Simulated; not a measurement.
# Mn2Br2O6, r2SCAN: a self-consistent calculation at fixed positions

Program: an electronic-structure code (development build), plane waves with its own PAW datasets. The cell is a known structure type with other elements put in, then strained and with its atoms displaced. It was generated, and needn't be a real material.

## Input

Lengths are in Å, energies in eV and positions fractional. Keys for the starting density, mixing and convergence are left out.

```yaml
crystal:
  lattice:
    - [2.981141, 5.096001, 0.006621]
    - [-2.819211, 5.002511, -0.056351]
    - [-2.817939, 1.611146, 5.075093]
  atoms:
    - { symbol: Mn, position: [0.25698, 0.444593, 0.845353] }
    - { symbol: Mn, position: [0.804882, 0.432173, 0.321027] }
    - { symbol: Br, position: [0.99978, 0.984587, 0.017692] }
    - { symbol: Br, position: [0.4951, 0.031039, 0.462336] }
    - { symbol: O, position: [0.132767, 0.167791, 0.194436] }
    - { symbol: O, position: [0.742657, 0.901712, 0.189604] }
    - { symbol: O, position: [0.364744, 0.496998, 0.223667] }
    - { symbol: O, position: [0.235395, 0.136404, 0.73915] }
    - { symbol: O, position: [0.824077, 0.966711, 0.683312] }
    - { symbol: O, position: [0.621029, 0.571011, 0.656485] }
kpoints:
  mp_grid: { grid: [4, 4, 4], shift: [0.0, 0.0, 0.0] }
magnetization:
  spin_polarized: false
scf:
  occupations: { method: fermi_dirac }
  lower_state_search: "off"
hamiltonian:
  pseudopotentials: { kind: paw }
  xc: r2scan
basis:
  ecutwfc: 500
```

## Result

- Free energy: -16780.7807 eV per cell, -1678.0781 eV per atom (its zero depends on the PAW datasets)
- Energy extrapolated to zero smearing: -16780.5753 eV per cell
- Valence electrons: 80
- k-points at the start of the run: 36
- Spin: not polarised

Electrons near each atom are the smooth valence density's integral over a sphere (radii in Å: Mn 1.40, Br 1.40, O 0.95). The spheres may overlap, only waves up to 11 Å⁻¹ are summed, and the values aren't ionic charges.

| Atom | Electrons |
|---|---|
| Mn 1 | 13.61 |
| Mn 2 | 13.66 |
| Br 3 | 5.97 |
| Br 4 | 6.06 |
| O 5 | 5.48 |
| O 6 | 5.49 |
| O 7 | 5.47 |
| O 8 | 5.41 |
| O 9 | 5.43 |
| O 10 | 5.43 |

Long-wave Fourier components of the smooth valence density, as its integral over the cell times exp(-iG·r), in electrons:

| h k l | d, Å | Re | Im |
|---|---|---|---|
| 0 0 1 | 5.114 | 0.96 | -3.14 |
| 1 0 0 | 4.859 | 2.55 | -0.34 |
| 1 1 0 | 4.809 | -4.66 | 0.12 |
| 0 1 1 | 4.686 | -1.33 | 1.22 |
| 1 0 -1 | 4.219 | -7.63 | -11.3 |
| 0 1 0 | 4.210 | -8.69 | -11.7 |
| 1 1 1 | 4.196 | -10.7 | 9.68 |
| 1 0 1 | 3.086 | 18.3 | -16.5 |
| 1 1 -1 | 3.069 | 12.9 | 13.9 |
| 0 1 2 | 2.999 | 17.8 | -11.1 |
| 2 1 0 | 2.952 | 12.9 | 0.62 |
| 1 -1 -1 | 2.898 | 15.4 | 0.27 |
| 1 2 1 | 2.870 | 10.6 | 3.19 |
| 0 1 -1 | 2.637 | 1.51 | -3.02 |

This state isn't known to be the ground state.
